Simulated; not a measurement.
# Cs2Sm2Zn2Se6, PBEsol: a self-consistent calculation at fixed positions

Program: an electronic-structure code (development build), plane waves with its own PAW datasets. The cell is a slab in vacuum. It was generated, and needn't be a real material.

## Input

Lengths are in Å, energies in eV and positions fractional. Keys for the starting density, mixing and convergence are left out.

```yaml
crystal:
  lattice:
    - [11.234617, 0.0, 0.0]
    - [-0.0448, 4.128685, 0.0]
    - [0.0, 0.0, 19.070374]
  atoms:
    - { symbol: Cs, position: [0.74597, 0.988385, 0.168116] }
    - { symbol: Cs, position: [0.263637, 0.502018, 0.170068] }
    - { symbol: Sm, position: [0.989784, 0.426781, 0.363363] }
    - { symbol: Sm, position: [0.497077, 0.424764, 0.370697] }
    - { symbol: Zn, position: [0.727645, 0.925489, 0.400327] }
    - { symbol: Zn, position: [0.23826, 0.927174, 0.338252] }
    - { symbol: Se, position: [0.925195, 0.496051, 0.067113] }
    - { symbol: Se, position: [0.455875, 0.901154, 0.268474] }
    - { symbol: Se, position: [0.071464, 0.983174, 0.261992] }
    - { symbol: Se, position: [0.564512, 0.444546, 0.055809] }
    - { symbol: Se, position: [0.744308, 0.386762, 0.3279] }
    - { symbol: Se, position: [0.246749, 0.987297, 0.01791] }
kpoints:
  mp_grid: { grid: [2, 4, 1], shift: [0.5, 0.5, 0.0] }
magnetization:
  spin_polarized: false
scf:
  occupations: { method: gaussian, width: 0.1056 }
  lower_state_search: "off"
hamiltonian:
  pseudopotentials: { kind: paw }
  xc: pbesol
basis:
  ecutwfc: 420
```

## Result

- Free energy: -66558.8040 eV per cell, -5546.5670 eV per atom (its zero depends on the PAW datasets)
- Energy extrapolated to zero smearing: -66558.4512 eV per cell
- Valence electrons: 170
- k-points at the start of the run: 4
- Spin: not polarised

Electrons near each atom are the smooth valence density's integral over a sphere (radii in Å: Cs 1.40, Sm 1.40, Zn 1.40, Se 1.40). The spheres may overlap, only waves up to 11 Å⁻¹ are summed, and the values aren't ionic charges.

| Atom | Electrons |
|---|---|
| Cs 1 | 6.68 |
| Cs 2 | 6.71 |
| Sm 3 | 13.66 |
| Sm 4 | 13.66 |
| Zn 5 | 11.16 |
| Zn 6 | 11.08 |
| Se 7 | 14.56 |
| Se 8 | 14.97 |
| Se 9 | 15.04 |
| Se 10 | 14.55 |
| Se 11 | 15.12 |
| Se 12 | 14.53 |

Long-wave Fourier components of the smooth valence density, as the integral over the cell of the density times exp(-iG·r), in electrons:

| h k l | d, Å | Re | Im |
|---|---|---|---|
| 0 0 1 | 19.070 | 6.48 | -115 |
| 1 0 0 | 11.234 | -3.36 | 2.82 |
| 1 0 1 | 9.679 | 4.82 | -11.8 |
| 1 0 -1 | 9.679 | -1.85 | -14.1 |
| 0 0 2 | 9.535 | -14.7 | 30.9 |
| 1 0 2 | 7.270 | -8.02 | 1.87 |
| 1 0 -2 | 7.270 | 3.90 | 8.18 |
| 0 0 3 | 6.357 | 70.4 | -28.4 |
| 2 0 0 | 5.617 | 2.99 | -5.76 |
| 1 0 3 | 5.532 | 21.3 | -2.61 |
| 1 0 -3 | 5.532 | -26.5 | -5.64 |
| 2 0 1 | 5.388 | -5.83 | -3.79 |
| 2 0 -1 | 5.388 | 2.67 | 9.64 |
| 2 0 2 | 4.840 | -3.08 | 1.02 |

This state isn't known to be the ground state. Spin polarisation was switched off, and a magnetic state may lie much lower.
